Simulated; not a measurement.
# ZrInAu2, PBE: a self-consistent calculation at fixed positions

Program: an electronic-structure code (development build), plane waves with its own PAW datasets. The cell is strained, with displaced atoms. It was generated, and needn't be a real material.

## Input

Lengths are in Å, energies in eV and positions fractional. Keys for the starting density, mixing and convergence are left out.

```yaml
crystal:
  lattice:
    - [0.036913, 3.415755, 3.218734]
    - [3.29601, 0.047944, 3.207703]
    - [3.341946, 3.45066, 0.002008]
  atoms:
    - { symbol: Zr, position: [0.480318, 0.519445, 0.508685] }
    - { symbol: In, position: [0.982433, 0.0111, 0.971765] }
    - { symbol: Au, position: [0.238693, 0.260314, 0.256318] }
    - { symbol: Au, position: [0.783917, 0.698993, 0.752515] }
kpoints:
  mp_grid: { grid: [5, 5, 5], shift: [0.0, 0.5, 0.5] }
magnetization:
  spin_polarized: false
scf:
  occupations: { method: fermi_dirac }
  lower_state_search: "off"
hamiltonian:
  pseudopotentials: { kind: paw }
  xc: pbe
basis:
  ecutwfc: 420
```

## Result

- Free energy: -36081.5514 eV per cell, -9020.3878 eV per atom (its zero depends on the PAW datasets)
- Energy extrapolated to zero smearing: -36081.5298 eV per cell
- Valence electrons: 63
- k-points at the start of the run: 63
- Spin: not polarised

Electrons near each atom are the smooth valence density's integral over a sphere (radii in Å: Zr 1.40, In 1.40, Au 1.40). The spheres may overlap, only waves up to 11 Å⁻¹ are summed, and the values aren't ionic charges.

| Atom | Electrons |
|---|---|
| Zr 1 | 10.12 |
| In 2 | 11.70 |
| Au 3 | 18.08 |
| Au 4 | 18.11 |

Long-wave Fourier components of the smooth valence density, as its integral over the cell times exp(-iG·r), in electrons:

| h k l | d, Å | Re | Im |
|---|---|---|---|
| 1 1 1 | 3.847 | 3.10 | 2.44 |
| 0 0 1 | 3.845 | 1.09 | 2.03 |
| 1 0 0 | 3.793 | 5.49 | -0.23 |
| 0 1 0 | 3.776 | -3.64 | -0.38 |
| 1 0 1 | 3.408 | -10.8 | 5.41 |
| 0 1 1 | 3.300 | -10.1 | -2.80 |
| 1 1 0 | 3.212 | -10.4 | -1.08 |
| 1 1 2 | 2.401 | 28.2 | 1.87 |
| 2 1 1 | 2.342 | 27.4 | 1.42 |
| 1 -1 0 | 2.342 | 26.2 | -1.29 |
| 0 1 -1 | 2.333 | 27.0 | 1.02 |
| 1 0 -1 | 2.305 | 26.9 | -0.42 |
| 1 2 1 | 2.298 | 26.2 | 2.78 |
| 2 1 2 | 2.053 | 2.01 | 2.26 |

This state isn't known to be the ground state.
